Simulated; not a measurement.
# Y2O2Ca2, r2SCAN: a self-consistent calculation at fixed positions

Program: an electronic-structure code (development build), plane waves with its own PAW datasets. The cell is a known structure type with other elements put in, at an estimated volume, with no exact symmetry. It was generated, and needn't be a real material.

## Input

Lengths are in Å, energies in eV and positions fractional. Keys for the starting density, mixing and convergence are left out.

```yaml
crystal:
  lattice:
    - [3.91723902, 0.03953682, -0.01535082]
    - [0.03953682, 3.99567174, 0.10558019]
    - [-0.02889743, 0.1987429, 7.45666671]
  atoms:
    - { symbol: "Y", position: [0.000328, 0.485559, 0.168969] }
    - { symbol: "Y", position: [0.499443, 0.012778, 0.837627] }
    - { symbol: O, position: [0.008167, 0.999815, 0.993035] }
    - { symbol: O, position: [0.465752, 0.509761, 0.001741] }
    - { symbol: Ca, position: [0.97044, 0.496305, 0.599324] }
    - { symbol: Ca, position: [0.524808, 0.000553, 0.35166] }
kpoints:
  mp_grid: { grid: [5, 5, 3], shift: [0.0, 0.5, 0.0] }
magnetization:
  spin_polarized: false
scf:
  occupations: { method: fermi_dirac }
  lower_state_search: "off"
hamiltonian:
  pseudopotentials: { kind: paw }
  xc: r2scan
basis:
  ecutwfc: 500
```

## Result

- Free energy: -12503.2987 eV per cell, -2083.8831 eV per atom (its zero depends on the PAW datasets)
- Energy extrapolated to zero smearing: -12503.2364 eV per cell
- Valence electrons: 54
- k-points at the start of the run: 38
- Spin: not polarised

Electrons near each atom are the smooth valence density's integral over a sphere (radii in Å: Y 1.40, O 0.95, Ca 1.40). The spheres may overlap, only waves up to 11 Å⁻¹ are summed, and the values aren't ionic charges.

| Atom | Electrons |
|---|---|
| Y 1 | 9.01 |
| Y 2 | 8.96 |
| O 3 | 5.71 |
| O 4 | 5.71 |
| Ca 5 | 8.59 |
| Ca 6 | 8.65 |

Long-wave Fourier components of the smooth valence density, as its integral over the cell times exp(-iG·r), in electrons:

| h k l | d, Å | Re | Im |
|---|---|---|---|
| 0 0 1 | 7.449 | 8.46 | -1.96 |
| 0 1 0 | 3.991 | 0.04 | -0.97 |
| 1 0 0 | 3.917 | 0.04 | 0.85 |
| 0 0 2 | 3.724 | 4.26 | 0.73 |
| 0 1 1 | 3.598 | 1.56 | 2.25 |
| 1 0 -1 | 3.479 | -1.47 | -0.99 |
| 1 0 1 | 3.454 | -1.26 | -4.65 |
| 0 1 -1 | 3.442 | 1.52 | -2.29 |
| 1 1 0 | 2.824 | -11.2 | 0.15 |
| 0 1 2 | 2.798 | -2.97 | 19.5 |
| 1 -1 0 | 2.767 | -11.1 | 0.94 |
| 1 0 -2 | 2.711 | 2.66 | 16.2 |
| 1 0 2 | 2.687 | 2.95 | -18.1 |
| 1 1 1 | 2.669 | 11.2 | 2.06 |

This state isn't known to be the ground state.
